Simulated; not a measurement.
# Li6RhP2, PBE: a self-consistent calculation at fixed positions

Program: an electronic-structure code (development build), plane waves with its own PAW datasets. The cell is a known structure type with other elements put in, at an estimated volume. It was generated, and needn't be a real material.

## Input

Lengths are in Å, energies in eV and positions fractional. Keys for the starting density, mixing and convergence are left out.

```yaml
crystal:
  lattice:
    - [3.230887, 5.596058, 0.0]
    - [-3.230887, 5.596058, 0.0]
    - [0.0, 0.0, 3.213222]
  atoms:
    - { symbol: Li, position: [0.242, 0.758, 0.0] }
    - { symbol: Li, position: [0.758, 0.0, 0.0] }
    - { symbol: Li, position: [0.0, 0.242, 0.0] }
    - { symbol: Li, position: [0.6068, 0.3932, 0.5] }
    - { symbol: Li, position: [0.3932, 0.0, 0.5] }
    - { symbol: Li, position: [0.0, 0.6068, 0.5] }
    - { symbol: Rh, position: [0.0, 0.0, 0.5] }
    - { symbol: P, position: [0.3333, 0.3334, 0.0] }
    - { symbol: P, position: [0.6667, 0.6666, 0.0] }
kpoints:
  mp_grid: { grid: [3, 3, 6], shift: [0.0, 0.0, 0.0] }
magnetization:
  spin_polarized: false
scf:
  occupations: { method: fermi_dirac }
  lower_state_search: "off"
hamiltonian:
  pseudopotentials: { kind: paw }
  xc: pbe
basis:
  ecutwfc: 420
```

## Result

- Free energy: -9143.4582 eV per cell, -1015.9398 eV per atom (its zero depends on the PAW datasets)
- Energy extrapolated to zero smearing: -9143.3734 eV per cell
- Valence electrons: 45
- k-points at the start of the run: 16
- Spin: not polarised

Electrons near each atom are the smooth valence density's integral over a sphere (radii in Å: Li 1.40, Rh 1.40, P 1.39). The spheres may overlap, only waves up to 11 Å⁻¹ are summed, and the values aren't ionic charges.

| Atom | Electrons |
|---|---|
| Li 1 | 3.51 |
| Li 2 | 3.51 |
| Li 3 | 3.51 |
| Li 4 | 3.01 |
| Li 5 | 3.00 |
| Li 6 | 3.01 |
| Rh 7 | 16.46 |
| P 8 | 4.33 |
| P 9 | 4.33 |

Long-wave Fourier components of the smooth valence density, as its integral over the cell times exp(-iG·r), in electrons:

| h k l | d, Å | Re | Im |
|---|---|---|---|
| 0 1 0 | 5.596 | 12.4 | 0.00 |
| 1 1 0 | 5.596 | 12.4 | 0.00 |
| 1 0 0 | 5.596 | 12.4 | 0.00 |
| 1 2 0 | 3.231 | 11.2 | -0.64 |
| 1 -1 0 | 3.231 | 11.2 | -0.64 |
| 2 1 0 | 3.231 | 11.2 | 0.64 |
| 0 0 1 | 3.213 | -7.06 | 0.00 |
| 0 2 0 | 2.798 | 9.53 | 0.00 |
| 2 2 0 | 2.798 | 9.52 | 0.00 |
| 2 0 0 | 2.798 | 9.52 | 0.00 |
| 0 1 1 | 2.787 | -8.63 | 0.00 |
| 0 1 -1 | 2.787 | -8.63 | 0.00 |
| 1 1 1 | 2.787 | -8.63 | 0.00 |
| 1 1 -1 | 2.787 | -8.63 | 0.00 |

This state isn't known to be the ground state.
